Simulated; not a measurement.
# Mn2N2, PBE: a self-consistent calculation at fixed positions

Program: an electronic-structure code (development build), plane waves with its own PAW datasets. The cell is a known structure type with other elements put in, at an estimated volume. It was generated, and needn't be a real material.

## Input

Lengths are in Å, energies in eV and positions fractional. Keys for the starting density, mixing and convergence are left out.

```yaml
crystal:
  lattice:
    - [1.511776, 2.618469, 0.0]
    - [-1.511776, 2.618469, 0.0]
    - [0.0, 0.0, 4.937193]
  atoms:
    - { symbol: Mn, position: [0.3333, 0.3334, 0.0], spin: 2.88, spin_axis: [0.48042, 0.282, 0.83047] }
    - { symbol: Mn, position: [0.6666, 0.6667, 0.5], spin: 2.88, spin_axis: [0.47447, -0.54452, -0.69165] }
    - { symbol: "N", position: [0.3333, 0.3334, 0.382] }
    - { symbol: "N", position: [0.6666, 0.6667, 0.882] }
kpoints:
  mp_grid: { grid: [7, 7, 4], shift: [0.0, 0.0, 0.0] }
magnetization:
  noncollinear: true
  spin_orbit: false
scf:
  occupations: { method: cold, width: 0.0386 }
hamiltonian:
  pseudopotentials: { kind: paw }
  xc: pbe
basis:
  ecutwfc: 420
```

## Result

The moments were held by a constraint that the input above leaves out: spin_locking {"lock_directions": true}.

- Free energy: -8566.3892 eV per cell, -2141.5973 eV per atom (its zero depends on the PAW datasets)
- Energy extrapolated to zero smearing: -8566.3890 eV per cell
- Valence electrons: 40
- k-points at the start of the run: 48
- Spin: spinor wavefunctions
- Total spin moment of the cell: about (1.2, -0.3, 0.2) μB

Electrons near each atom are the smooth valence density's integral over a sphere (radii in Å: Mn 1.40, N 1.02). The spheres may overlap, only waves up to 11 Å⁻¹ are summed, and the values aren't ionic charges. The spin moments are the program's own, under a smooth weight round each atom that overlaps its neighbours', so an atom can show some of a neighbour's spin and they needn't add up to the total.

| Atom | Electrons | Spin moment (x, y, z), μB |
|---|---|---|
| Mn 1 | 15.86 | 0.59, 0.34, 1.01 |
| Mn 2 | 15.86 | 0.58, -0.66, -0.84 |
| N 3 | 5.16 | 0.14, -0.11, -0.10 |
| N 4 | 5.16 | 0.14, 0.03, 0.15 |

Long-wave Fourier components of the smooth valence density, as its integral over the cell times exp(-iG·r), in electrons:

| h k l | d, Å | Re | Im |
|---|---|---|---|
| 0 1 0 | 2.619 | -12.5 | 0.00 |
| 1 0 0 | 2.619 | -12.5 | 0.00 |
| 1 1 0 | 2.619 | -12.5 | 0.00 |
| 0 0 2 | 2.469 | 18.6 | 5.63 |
| 0 1 1 | 2.313 | -3.06 | -11.6 |
| 0 1 -1 | 2.313 | 3.06 | -11.6 |
| 1 0 1 | 2.313 | -3.06 | -11.6 |
| 1 0 -1 | 2.313 | 3.06 | -11.6 |
| 1 1 1 | 2.313 | 3.06 | 11.6 |
| 1 1 -1 | 2.313 | -3.06 | 11.6 |
| 0 1 2 | 1.796 | -6.83 | -1.63 |
| 0 1 -2 | 1.796 | -6.83 | 1.64 |
| 1 0 2 | 1.796 | -6.83 | -1.64 |
| 1 0 -2 | 1.796 | -6.83 | 1.63 |
